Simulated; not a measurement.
# Se2DyRb, PBEsol with spin-orbit coupling: a self-consistent calculation at fixed positions

Program: an electronic-structure code (development build), plane waves with its own PAW datasets. The cell is a known structure type with other elements put in, then strained and with its atoms displaced. It was generated, and needn't be a real material.

## Input

Lengths are in Å, energies in eV and positions fractional. Keys for the starting density, mixing and convergence are left out.

```yaml
crystal:
  lattice:
    - [4.218482, -0.002233, -0.055131]
    - [-2.111175, 3.543532, 0.062509]
    - [-0.103006, -2.285275, 7.823538]
  atoms:
    - { symbol: Se, position: [0.261321, 0.497414, 0.685841] }
    - { symbol: Se, position: [0.662356, 0.380306, 0.251274] }
    - { symbol: Dy, position: [0.471974, 0.023065, 0.509704], spin: 5, spin_axis: [0.77499, -0.52494, -0.3519] }
    - { symbol: Rb, position: [0.07273, 0.987327, 0.994222] }
kpoints:
  mp_grid: { grid: [5, 5, 3], shift: [0.0, 0.0, 0.0] }
magnetization:
  noncollinear: true
  spin_orbit: true
scf:
  occupations: { method: fermi_dirac }
hamiltonian:
  pseudopotentials: { kind: paw_fr }
  xc: pbesol
basis:
  ecutwfc: 420
```

## Result

- Free energy: -24579.9919 eV per cell, -6144.9980 eV per atom (its zero depends on the PAW datasets)
- Energy extrapolated to zero smearing: -24579.9026 eV per cell
- Valence electrons: 61
- k-points at the start of the run: 75
- Spin: spinor wavefunctions
- Total spin moment of the cell: about (0.5, -4.8, -0.6) μB

Electrons near each atom are the smooth valence density's integral over a sphere (radii in Å: Se 1.40, Dy 1.40, Rb 1.40). The spheres may overlap, only waves up to 11 Å⁻¹ are summed, and the values aren't ionic charges. The spin moments are the program's own, under a smooth weight round each atom that overlaps its neighbours', so an atom can show some of a neighbour's spin and they needn't add up to the total.

| Atom | Electrons | Spin moment (x, y, z), μB |
|---|---|---|
| Se 1 | 15.19 | 0.00, -0.02, 0.00 |
| Se 2 | 15.06 | 0.01, -0.05, -0.01 |
| Dy 3 | 17.78 | 0.50, -4.46, -0.59 |
| Rb 4 | 7.55 | 0.00, 0.00, 0.00 |

Long-wave Fourier components of the smooth valence density, as its integral over the cell times exp(-iG·r), in electrons:

| h k l | d, Å | Re | Im |
|---|---|---|---|
| 0 0 1 | 7.844 | -16.5 | 0.12 |
| 0 0 2 | 3.922 | -1.45 | -10.3 |
| 1 -1 0 | 3.600 | -10.3 | -6.85 |
| 1 0 0 | 3.574 | -16.4 | -6.47 |
| 0 1 -1 | 3.492 | 4.08 | 3.82 |
| 1 0 -1 | 3.475 | -3.02 | 0.04 |
| 1 -1 1 | 3.433 | -5.38 | -0.01 |
| 0 1 0 | 3.410 | -2.16 | -9.87 |
| 1 -1 -1 | 3.132 | 36.7 | -5.06 |
| 1 0 1 | 3.067 | 36.6 | 9.12 |
| 0 1 -2 | 3.009 | 32.2 | -0.47 |
| 1 0 -2 | 2.888 | 5.68 | -7.78 |
| 0 1 1 | 2.857 | -10.8 | 1.11 |
| 1 -1 2 | 2.828 | 0.86 | -1.76 |

This state isn't known to be the ground state. An open f shell has many self-consistent states, and a run often ends in a higher one.
